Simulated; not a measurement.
# Ge4Ca2Be4, a composed functional: a self-consistent calculation at fixed positions

Program: an electronic-structure code (development build), plane waves with its own PAW datasets. The cell is strained, with displaced atoms. It was generated, and needn't be a real material.

## Input

Lengths are in Å, energies in eV and positions fractional. Keys for the starting density, mixing and convergence are left out.

```yaml
crystal:
  lattice:
    - [4.056146, 0.040255, 0.036349]
    - [0.040255, 4.193542, 0.105257]
    - [0.089698, 0.259738, 10.302542]
  atoms:
    - { symbol: Ge, position: [0.258341, 0.243263, 0.363536] }
    - { symbol: Ge, position: [0.762911, 0.744274, 0.62741] }
    - { symbol: Ca, position: [0.25068, 0.268072, 0.747656] }
    - { symbol: Ca, position: [0.768097, 0.754349, 0.252418] }
    - { symbol: Be, position: [0.256575, 0.24936, 0.106641] }
    - { symbol: Be, position: [0.751681, 0.731713, 0.89163] }
    - { symbol: Ge, position: [0.736482, 0.244953, 0.002535] }
    - { symbol: Ge, position: [0.261549, 0.768364, 0.994449] }
    - { symbol: Be, position: [0.732272, 0.250755, 0.504437] }
    - { symbol: Be, position: [0.263139, 0.753824, 0.500015] }
kpoints:
  mp_grid: { grid: [3, 3, 1], shift: [0, 0, 0] }
magnetization:
  spin_polarized: false
scf:
  occupations: { method: gaussian, width: 0.059 }
hamiltonian:
  pseudopotentials: { kind: paw }
  xc: { preset: r2scan0, exx: 0.368 }
basis:
  ecutwfc: 500
```

## Result

The hybrid ran on the mesh above. Its free energy and density were then corrected to a 5×4×2 mesh, by adding the change that an r2SCAN run showed between the two meshes.

- Free energy: -21224.0106 eV per cell, -2122.4011 eV per atom (its zero depends on the PAW datasets)
- Valence electrons: 84
- k-points at the start of the run: 5
- Spin: not polarised

Electrons near each atom are the smooth valence density's integral over a sphere (radii in Å: Ge 1.40, Ca 1.40, Be 1.31). The spheres may overlap, only waves up to 11 Å⁻¹ are summed, and the values aren't ionic charges.

| Atom | Electrons |
|---|---|
| Ge 1 | 13.02 |
| Ge 2 | 13.06 |
| Ca 3 | 8.36 |
| Ca 4 | 8.39 |
| Be 5 | 1.97 |
| Be 6 | 1.95 |
| Ge 7 | 13.12 |
| Ge 8 | 13.10 |
| Be 9 | 1.67 |
| Be 10 | 1.69 |

Long-wave Fourier components of the smooth valence density, as its integral over the cell times exp(-iG·r), in electrons:

| h k l | d, Å | Re | Im |
|---|---|---|---|
| 0 0 1 | 10.292 | 7.63 | -0.20 |
| 0 0 2 | 5.146 | 9.59 | 0.28 |
| 0 1 0 | 4.189 | 1.02 | -0.02 |
| 1 0 0 | 4.055 | -0.91 | -0.07 |
| 0 1 1 | 3.950 | -3.28 | -2.23 |
| 0 1 -1 | 3.814 | 6.22 | 1.06 |
| 1 0 1 | 3.795 | -5.47 | -0.15 |
| 1 0 -1 | 3.751 | 1.83 | -0.77 |
| 0 0 3 | 3.431 | 35.7 | 2.05 |
| 0 1 2 | 3.331 | 19.6 | 1.84 |
| 1 0 2 | 3.212 | 17.1 | -0.14 |
| 0 1 -2 | 3.172 | -15.4 | 0.22 |
| 1 0 -2 | 3.159 | -21.6 | 2.45 |
| 1 1 0 | 2.941 | -11.0 | 1.24 |

This state isn't known to be the ground state.
